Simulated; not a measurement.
# Eu2Hg3H, a composed functional: a self-consistent calculation at fixed positions

Program: an electronic-structure code (development build), plane waves with its own PAW datasets. The cell is a crystal's, with a point defect. It was generated, and needn't be a real material.

## Input

Lengths are in Å, energies in eV and positions fractional. Keys for the starting density, mixing and convergence are left out.

```yaml
crystal:
  lattice:
    - [4.846179, -0.040609, -0.051487]
    - [-2.458258, 3.930134, -0.0021]
    - [-0.076764, -0.047934, 6.925024]
  atoms:
    - { symbol: Eu, position: [0.992773, 0.988081, 0.003234], spin: 7.0 }
    - { symbol: Eu, position: [0.992715, 0.997109, 0.491137], spin: -7.0 }
    - { symbol: Hg, position: [0.344337, 0.679217, 0.243784] }
    - { symbol: Hg, position: [0.336051, 0.669612, 0.747794] }
    - { symbol: H, position: [0.666142, 0.339465, 0.245901] }
    - { symbol: Hg, position: [0.66146, 0.338362, 0.746781] }
kpoints:
  mp_grid: { grid: [3, 3, 2], shift: [0, 0, 0] }
magnetization:
  spin_polarized: true
scf:
  occupations: { method: methfessel_paxton, width: 0.016 }
hamiltonian:
  pseudopotentials: { kind: paw }
  xc:
    exchange: pbe
    correlation: pbe
    exx: { coeff: 0.174, omega: 0.161 }
basis:
  ecutwfc: 420
```

## Result

The hybrid ran on the mesh above. Its free energy and density were then corrected to a 5×5×3 mesh, by adding the change that a PBE run showed between the two meshes.

- Free energy: -58999.8257 eV per cell, -9833.3043 eV per atom (its zero depends on the PAW datasets)
- Valence electrons: 95
- k-points at the start of the run: 10
- Spin: collinear
- Total spin moment of the cell: about 0.0 μB

Electrons near each atom are the smooth valence density's integral over a sphere (radii in Å: Eu 1.40, Hg 1.40, H 0.66). The spheres may overlap, only waves up to 11 Å⁻¹ are summed, and the values aren't ionic charges. The spin moments are the program's own, from other spheres that don't overlap.

| Atom | Electrons | Spin moment, μB |
|---|---|---|
| Eu 1 | 14.90 | 6.88 |
| Eu 2 | 14.89 | -6.88 |
| Hg 3 | 18.65 | 0.00 |
| Hg 4 | 18.86 | 0.00 |
| H 5 | 0.53 | 0.00 |
| Hg 6 | 18.84 | 0.00 |

Long-wave Fourier components of the smooth valence density, as its integral over the cell times exp(-iG·r), in electrons:

| h k l | d, Å | Re | Im |
|---|---|---|---|
| 0 0 1 | 6.923 | 0.13 | 16.2 |
| 1 -1 0 | 4.151 | 1.62 | 12.1 |
| 1 0 0 | 4.086 | -0.75 | -11.0 |
| 0 1 0 | 3.909 | 1.53 | 14.3 |
| 1 -1 -1 | 3.578 | -12.0 | 6.54 |
| 1 0 -1 | 3.560 | 10.8 | 6.73 |
| 1 -1 1 | 3.543 | 11.8 | -6.68 |
| 1 0 1 | 3.480 | -10.8 | -7.65 |
| 0 0 2 | 3.462 | -20.7 | -1.31 |
| 0 1 -1 | 3.425 | -11.5 | 9.51 |
| 0 1 1 | 3.383 | 11.3 | -7.15 |
| 1 0 -2 | 2.676 | 36.4 | 8.05 |
| 1 -1 -2 | 2.673 | 33.5 | -10.1 |
| 1 -1 2 | 2.644 | 34.2 | -7.19 |

This state isn't known to be the ground state.
